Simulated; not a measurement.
# CH4, a composed functional: a self-consistent calculation at fixed positions

Program: an electronic-structure code (development build), plane waves with its own PAW datasets. The system is an isolated atom, molecule or cluster in a periodic box.

## Input

Lengths are in Å, energies in eV and positions fractional. Keys for the starting density, mixing and convergence are left out.

```yaml
crystal:
  lattice:
    - [10.929199, 0.0, 0.0]
    - [0.0, 10.853102, 0.0]
    - [0.0, 0.0, 10.983067]
  atoms:
    - { symbol: C, position: [0.516599786, 0.505563782, 0.492895284] }
    - { symbol: H, position: [0.526020918, 0.57192382, 0.423010683] }
    - { symbol: H, position: [0.425095604, 0.477342939, 0.498036395] }
    - { symbol: H, position: [0.541767163, 0.545932532, 0.576989317] }
    - { symbol: H, position: [0.574904396, 0.42807618, 0.474701462] }
kpoints:
  mp_grid: { grid: [1, 1, 1], shift: [0.0, 0.0, 0.0] }
magnetization:
  spin_polarized: false
scf:
  occupations: { method: cold, width: 0.0109 }
  lower_state_search: "off"
hamiltonian:
  pseudopotentials: { kind: paw }
  xc: { exchange: r2scan, correlation: pbe }
basis:
  ecutwfc: 500
```

## Result

- Free energy: -317.1903 eV per cell, -63.4381 eV per atom (its zero depends on the PAW datasets)
- Energy extrapolated to zero smearing: -317.1903 eV per cell
- Valence electrons: 8
- k-points at the start of the run: 1
- Spin: not polarised

Electrons near each atom are the smooth valence density's integral over a sphere (radii in Å: C 1.06, H 0.66). The spheres may overlap, only waves up to 11 Å⁻¹ are summed, and the values aren't ionic charges.

| Atom | Electrons |
|---|---|
| C 1 | 4.76 |
| H 2 | 0.92 |
| H 3 | 0.94 |
| H 4 | 0.92 |
| H 5 | 0.90 |

Long-wave Fourier components of the smooth valence density, as its integral over the cell times exp(-iG·r), in electrons:

| h k l | d, Å | Re | Im |
|---|---|---|---|
| 0 0 1 | 10.983 | -7.49 | -0.34 |
| 1 0 0 | 10.929 | -7.45 | 0.81 |
| 0 1 0 | 10.853 | -7.48 | 0.27 |
| 1 0 1 | 7.747 | 7.02 | -0.42 |
| 1 0 -1 | 7.747 | 6.94 | -1.05 |
| 0 1 1 | 7.720 | 7.02 | 0.09 |
| 0 1 -1 | 7.720 | 7.00 | -0.49 |
| 1 1 0 | 7.701 | 6.95 | -1.02 |
| 1 -1 0 | 7.701 | 7.00 | -0.42 |
| 1 1 1 | 6.306 | -6.56 | 0.59 |
| 1 1 -1 | 6.306 | -6.48 | 1.18 |
| 1 -1 1 | 6.306 | -6.56 | 0.18 |
| 1 -1 -1 | 6.306 | -6.53 | 0.67 |
| 0 0 2 | 5.492 | 6.16 | 0.60 |

This state isn't known to be the ground state.
